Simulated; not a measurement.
# F6MnRb2Na, PBE: a self-consistent calculation at fixed positions

Program: an electronic-structure code (development build), plane waves with its own PAW datasets. The cell is strained, with displaced atoms. It was generated, and needn't be a real material.

## Input

Lengths are in Å, energies in eV and positions fractional. Keys for the starting density, mixing and convergence are left out.

```yaml
crystal:
  lattice:
    - [0.004415, 5.814281, -0.004419]
    - [5.812601, 0.004415, 0.004857]
    - [2.904953, 2.912583, -4.274761]
  atoms:
    - { symbol: F, position: [0.288747, 0.255655, 0.482577] }
    - { symbol: F, position: [0.767915, 0.748502, 0.44015] }
    - { symbol: Mn, position: [0.997984, 0.983146, 0.024569] }
    - { symbol: Rb, position: [0.756227, 0.225073, 0.494055] }
    - { symbol: Rb, position: [0.209511, 0.751113, 0.478304] }
    - { symbol: F, position: [0.182155, 0.260423, 0.975184] }
    - { symbol: F, position: [0.229375, 0.777866, 0.981631] }
    - { symbol: F, position: [0.774583, 0.766868, 0.97796] }
    - { symbol: F, position: [0.739407, 0.217406, 0.030511] }
    - { symbol: Na, position: [0.475171, 0.52278, 0.003017] }
kpoints:
  mp_grid: { grid: [4, 4, 4], shift: [0.5, 0.5, 0.5] }
magnetization:
  spin_polarized: false
scf:
  occupations: { method: fermi_dirac }
  lower_state_search: "off"
hamiltonian:
  pseudopotentials: { kind: paw }
  xc: pbe
basis:
  ecutwfc: 420
```

## Result

- Free energy: -16777.5761 eV per cell, -1677.7576 eV per atom (its zero depends on the PAW datasets)
- Energy extrapolated to zero smearing: -16777.3898 eV per cell
- Valence electrons: 84
- k-points at the start of the run: 32
- Spin: not polarised

Electrons near each atom are the smooth valence density's integral over a sphere (radii in Å: F 0.96, Mn 1.40, Rb 1.40, Na 1.40). The spheres may overlap, only waves up to 11 Å⁻¹ are summed, and the values aren't ionic charges.

| Atom | Electrons |
|---|---|
| F 1 | 6.69 |
| F 2 | 6.75 |
| Mn 3 | 15.81 |
| Rb 4 | 7.49 |
| Rb 5 | 7.49 |
| F 6 | 6.76 |
| F 7 | 6.76 |
| F 8 | 6.70 |
| F 9 | 6.69 |
| Na 10 | 8.64 |

Long-wave Fourier components of the smooth valence density, as the integral over the cell of the density times exp(-iG·r), in electrons:

| h k l | d, Å | Re | Im |
|---|---|---|---|
| 1 0 1 | 4.811 | 10.9 | -1.69 |
| 0 1 0 | 4.811 | 8.26 | 2.41 |
| 1 0 0 | 4.804 | 9.94 | -0.12 |
| 0 1 1 | 4.803 | 7.24 | 1.15 |
| 0 0 1 | 4.275 | 20.4 | -4.70 |
| 1 1 1 | 4.114 | 21.3 | -4.29 |
| 1 -1 0 | 4.108 | 19.6 | 0.27 |
| 1 -1 1 | 2.965 | 12.9 | 2.75 |
| 1 1 0 | 2.964 | 14.4 | 5.59 |
| 1 1 2 | 2.964 | 15.4 | -5.39 |
| 1 -1 -1 | 2.959 | 14.2 | 6.07 |
| 2 0 1 | 2.907 | 15.2 | -3.69 |
| 0 2 1 | 2.906 | 13.1 | 3.09 |
| 0 1 -1 | 2.561 | 4.33 | 3.65 |

This state isn't known to be the ground state. Spin polarisation was switched off, and a magnetic state may lie much lower.
